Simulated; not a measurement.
# SmS2Rb, a composed functional: a self-consistent calculation at fixed positions

Program: an electronic-structure code (development build), plane waves with its own PAW datasets. The cell matches entry 4030794 of the Crystallography Open Database, at 0.970 times its volume per atom.

## Input

Lengths are in Å, energies in eV and positions fractional. Keys for the starting density, mixing and convergence are left out.

```yaml
crystal:
  lattice:
    - [2.050812, 3.552108, 0.0]
    - [-2.050812, 3.552108, 0.0]
    - [0.0, -2.368072, 7.550504]
  atoms:
    - { symbol: Sm, position: [0.5, 0.5, 0.5], spin: 5.0 }
    - { symbol: S, position: [0.2321, 0.2321, 0.6963] }
    - { symbol: S, position: [0.7679, 0.7679, 0.3037] }
    - { symbol: Rb, position: [0.0, 0.0, 0.0] }
kpoints:
  mp_grid: { grid: [5, 5, 3], shift: [0, 0, 0] }
magnetization:
  spin_polarized: true
scf:
  occupations: { method: gaussian, width: 0.131 }
hamiltonian:
  pseudopotentials: { kind: paw }
  xc: { exchange: pbe, correlation: pbe, exx: { coeff: 0.085 } }
basis:
  ecutwfc: 420
```

## Result

- Free energy: -13324.2751 eV per cell, -3331.0688 eV per atom (its zero depends on the PAW datasets)
- Energy extrapolated to zero smearing: -13324.2751 eV per cell
- Valence electrons: 37
- k-points at the start of the run: 24
- Spin: collinear
- Total spin moment of the cell: about 5.0 μB

Electrons near each atom are the smooth valence density's integral over a sphere (radii in Å: Sm 1.40, S 1.32, Rb 1.40). The spheres may overlap, only waves up to 11 Å⁻¹ are summed, and the values aren't ionic charges. The spin moments are the program's own, from other spheres that don't overlap.

| Atom | Electrons | Spin moment, μB |
|---|---|---|
| Sm 1 | 13.62 | 5.11 |
| S 2 | 5.40 | -0.09 |
| S 3 | 5.40 | -0.09 |
| Rb 4 | 7.49 | -0.01 |

Long-wave Fourier components of the smooth valence density, as its integral over the cell times exp(-iG·r), in electrons:

| h k l | d, Å | Re | Im |
|---|---|---|---|
| 0 0 1 | 7.551 | -10.0 | 0.00 |
| 0 0 2 | 3.775 | 9.89 | 0.00 |
| 1 1 -1 | 3.509 | -4.06 | 0.00 |
| 0 1 0 | 3.509 | -4.05 | 0.00 |
| 1 0 0 | 3.509 | -4.05 | 0.00 |
| 1 1 0 | 3.389 | 8.06 | 0.00 |
| 0 1 -1 | 3.389 | 8.05 | 0.00 |
| 1 0 -1 | 3.389 | 8.05 | 0.00 |
| 0 1 1 | 3.009 | 17.8 | 0.00 |
| 1 0 1 | 3.009 | 17.8 | 0.00 |
| 1 1 -2 | 3.009 | 17.8 | 0.00 |
| 0 1 -2 | 2.795 | -1.75 | 0.00 |
| 1 0 -2 | 2.795 | -1.75 | 0.00 |
| 1 1 1 | 2.795 | -1.75 | 0.00 |

This state isn't known to be the ground state. An open f shell has many self-consistent states, and a run often ends in a higher one.
